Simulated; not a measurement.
# Cu2F4, a composed functional: a self-consistent calculation at fixed positions

Program: an electronic-structure code (development build), plane waves with its own PAW datasets. The cell matches entry 1533167 of the Crystallography Open Database, at 1.039 times its volume per atom.

## Input

Lengths are in Å, energies in eV and positions fractional. Keys for the starting density, mixing and convergence are left out.

```yaml
crystal:
  lattice:
    - [3.351822, 0.0, 0.0]
    - [0.0, 4.628128, 0.0]
    - [0.545519, 0.0, 4.65023]
  atoms:
    - { symbol: Cu, position: [0.0, 0.0, 0.0] }
    - { symbol: Cu, position: [0.5, 0.5, 0.5] }
    - { symbol: F, position: [0.9607, 0.2968, 0.2951] }
    - { symbol: F, position: [0.5393, 0.7968, 0.2049] }
    - { symbol: F, position: [0.0393, 0.7032, 0.7049] }
    - { symbol: F, position: [0.4607, 0.2032, 0.7951] }
kpoints:
  mp_grid: { grid: [5, 4, 4], shift: [0.5, 0.0, 0.0] }
magnetization:
  spin_polarized: false
scf:
  occupations: { method: fermi_dirac }
  lower_state_search: "off"
hamiltonian:
  pseudopotentials: { kind: paw }
  xc: { exchange: { rpbe: 0.63, rpw86: 0.37 }, correlation: lyp }
basis:
  ecutwfc: 420
```

## Result

- Free energy: -16530.0631 eV per cell, -2755.0105 eV per atom (its zero depends on the PAW datasets)
- Energy extrapolated to zero smearing: -16529.9874 eV per cell
- Valence electrons: 66
- k-points at the start of the run: 33
- Spin: not polarised

Electrons near each atom are the smooth valence density's integral over a sphere (radii in Å: Cu 1.40, F 0.96). The spheres may overlap, only waves up to 11 Å⁻¹ are summed, and the values aren't ionic charges.

| Atom | Electrons |
|---|---|
| Cu 1 | 18.68 |
| Cu 2 | 18.68 |
| F 3 | 6.69 |
| F 4 | 6.69 |
| F 5 | 6.69 |
| F 6 | 6.69 |

Long-wave Fourier components of the smooth valence density, as its integral over the cell times exp(-iG·r), in electrons:

| h k l | d, Å | Re | Im |
|---|---|---|---|
| 0 1 1 | 3.280 | 31.6 | 0.00 |
| 0 1 -1 | 3.280 | 31.6 | 0.00 |
| 1 0 1 | 2.870 | 27.5 | 0.00 |
| 1 1 0 | 2.703 | 21.7 | 0.00 |
| 1 -1 0 | 2.703 | 21.7 | 0.00 |
| 1 0 -1 | 2.569 | 16.8 | 0.00 |
| 1 1 1 | 2.439 | -18.2 | 0.00 |
| 1 -1 1 | 2.439 | 18.2 | 0.00 |
| 0 0 2 | 2.325 | 9.83 | 0.00 |
| 0 2 0 | 2.314 | 10.0 | 0.00 |
| 1 1 -1 | 2.246 | 14.8 | 0.00 |
| 1 -1 -1 | 2.246 | -14.8 | 0.00 |
| 0 1 2 | 2.078 | 8.59 | 0.00 |
| 0 1 -2 | 2.078 | -8.59 | 0.00 |

This state isn't known to be the ground state.
